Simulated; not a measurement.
# Te4P12, r2SCAN: a self-consistent calculation at fixed positions

Program: an electronic-structure code (development build), plane waves with its own PAW datasets. The cell is a known structure type with other elements put in, then strained and with its atoms displaced. It was generated, and needn't be a real material.

## Input

Lengths are in Å, energies in eV and positions fractional. Keys for the starting density, mixing and convergence are left out.

```yaml
crystal:
  lattice:
    - [-4.345023, 4.027604, 4.424586]
    - [3.962005, -4.092265, 4.106229]
    - [4.695627, 4.442869, -4.489247]
  atoms:
    - { symbol: Te, position: [0.505342, 0.500096, 0.496546] }
    - { symbol: Te, position: [0.005213, 0.015059, 0.512383] }
    - { symbol: Te, position: [0.491314, 0.009227, 0.000608] }
    - { symbol: Te, position: [0.013985, 0.512569, 0.001977] }
    - { symbol: P, position: [0.483174, 0.143209, 0.347424] }
    - { symbol: P, position: [0.802224, 0.152968, 0.663337] }
    - { symbol: P, position: [0.510948, 0.861003, 0.639804] }
    - { symbol: P, position: [0.220876, 0.859595, 0.355099] }
    - { symbol: P, position: [0.352906, 0.499951, 0.147921] }
    - { symbol: P, position: [0.647222, 0.806744, 0.158743] }
    - { symbol: P, position: [0.655471, 0.493713, 0.850392] }
    - { symbol: P, position: [0.360675, 0.224555, 0.868622] }
    - { symbol: P, position: [0.134949, 0.343552, 0.481868] }
    - { symbol: P, position: [0.14209, 0.662639, 0.810146] }
    - { symbol: P, position: [0.875403, 0.667805, 0.511872] }
    - { symbol: P, position: [0.861775, 0.348236, 0.197541] }
kpoints:
  mp_grid: { grid: [3, 3, 3], shift: [0.5, 0.0, 0.0] }
magnetization:
  spin_polarized: false
scf:
  occupations: { method: cold, width: 0.0116 }
  lower_state_search: "off"
hamiltonian:
  pseudopotentials: { kind: paw }
  xc: r2scan
basis:
  ecutwfc: 500
```

## Result

- Free energy: -37070.8188 eV per cell, -2316.9262 eV per atom (its zero depends on the PAW datasets)
- Energy extrapolated to zero smearing: -37070.8187 eV per cell
- Valence electrons: 124
- k-points at the start of the run: 14
- Spin: not polarised

Electrons near each atom are the smooth valence density's integral over a sphere (radii in Å: Te 1.40, P 1.39). The spheres may overlap, only waves up to 11 Å⁻¹ are summed, and the values aren't ionic charges.

| Atom | Electrons |
|---|---|
| Te 1 | 14.45 |
| Te 2 | 14.53 |
| Te 3 | 14.48 |
| Te 4 | 14.56 |
| P 5 | 4.68 |
| P 6 | 4.65 |
| P 7 | 4.60 |
| P 8 | 4.61 |
| P 9 | 4.67 |
| P 10 | 4.55 |
| P 11 | 4.54 |
| P 12 | 4.72 |
| P 13 | 4.64 |
| P 14 | 4.68 |
| P 15 | 4.63 |
| P 16 | 4.55 |

Long-wave Fourier components of the smooth valence density, as its integral over the cell times exp(-iG·r), in electrons:

| h k l | d, Å | Re | Im |
|---|---|---|---|
| 1 0 -1 | 6.337 | -3.78 | -3.76 |
| 0 0 1 | 6.290 | -4.79 | 0.01 |
| 0 1 -1 | 6.024 | -6.02 | -0.40 |
| 1 0 0 | 5.965 | -4.78 | -2.16 |
| 0 1 0 | 5.801 | -4.43 | -1.30 |
| 1 -1 0 | 5.801 | -5.59 | -1.00 |
| 1 -1 -1 | 4.305 | -43.6 | -2.56 |
| 1 1 -1 | 4.253 | -40.4 | 2.46 |
| 1 -1 1 | 4.224 | -41.2 | -1.04 |
| 1 0 -2 | 3.720 | -4.63 | -0.44 |
| 1 1 -2 | 3.646 | -3.55 | 1.35 |
| 0 1 -2 | 3.629 | -3.96 | 1.73 |
| 2 0 -1 | 3.519 | -4.78 | 0.24 |
| 2 -1 -1 | 3.499 | -4.38 | 0.14 |

This state isn't known to be the ground state.
